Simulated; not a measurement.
# Rh2Ru3Sm, a composed functional: a self-consistent calculation at fixed positions

Program: an electronic-structure code (development build), plane waves with its own PAW datasets. The cell is a known structure type with other elements put in, at an estimated volume. It was generated, and needn't be a real material.

## Input

Lengths are in Å, energies in eV and positions fractional. Keys for the starting density, mixing and convergence are left out.

```yaml
crystal:
  lattice:
    - [5.81517, 0.0, 0.0]
    - [-2.907585, 5.036088, 0.0]
    - [0.0, 0.0, 3.148133]
  atoms:
    - { symbol: Rh, position: [0.3333, 0.6667, 0.0] }
    - { symbol: Rh, position: [0.6666, 0.3333, 0.0] }
    - { symbol: Ru, position: [0.5, 0.0, 0.5] }
    - { symbol: Ru, position: [0.5, 0.5, 0.5] }
    - { symbol: Ru, position: [0.0, 0.5, 0.5] }
    - { symbol: Sm, position: [0.0, 0.0, 0.0] }
kpoints:
  mp_grid: { grid: [2, 2, 4], shift: [0, 0, 0] }
magnetization:
  spin_polarized: false
scf:
  occupations: { method: fermi_dirac }
hamiltonian:
  pseudopotentials: { kind: paw }
  xc: { preset: r2scan0, exx: 0.362 }
basis:
  ecutwfc: 500
```

## Result

The hybrid ran on the mesh above. Its free energy and density were then corrected to a 4×4×6 mesh, by adding the change that an r2SCAN run showed between the two meshes.

- Free energy: -38732.9265 eV per cell, -6455.4878 eV per atom (its zero depends on the PAW datasets)
- Valence electrons: 98
- Spin: not polarised

Electrons near each atom are the smooth valence density's integral over a sphere (radii in Å: Rh 1.40, Ru 1.40, Sm 1.40). The spheres may overlap, only waves up to 11 Å⁻¹ are summed, and the values aren't ionic charges.

| Atom | Electrons |
|---|---|
| Rh 1 | 17.52 |
| Rh 2 | 17.52 |
| Ru 3 | 15.90 |
| Ru 4 | 15.90 |
| Ru 5 | 15.90 |
| Sm 6 | 13.84 |

Long-wave Fourier components of the smooth valence density, as its integral over the cell times exp(-iG·r), in electrons:

| h k l | d, Å | Re | Im |
|---|---|---|---|
| 0 1 0 | 5.036 | -15.0 | 0.00 |
| 1 0 0 | 5.036 | -15.0 | 0.00 |
| 1 -1 0 | 5.036 | -15.0 | 0.00 |
| 0 0 1 | 3.148 | 1.15 | 0.00 |
| 1 1 0 | 2.908 | 19.8 | 0.01 |
| 1 -2 0 | 2.908 | 19.8 | 0.01 |
| 2 -1 0 | 2.908 | 19.8 | 0.01 |
| 0 1 1 | 2.670 | 6.81 | 0.00 |
| 0 1 -1 | 2.670 | 6.80 | 0.00 |
| 1 0 1 | 2.670 | 6.80 | 0.00 |
| 1 0 -1 | 2.670 | 6.80 | 0.00 |
| 1 -1 1 | 2.670 | 6.80 | 0.00 |
| 1 -1 -1 | 2.670 | 6.80 | 0.00 |
| 0 2 0 | 2.518 | 22.2 | 0.00 |

This state isn't known to be the ground state.
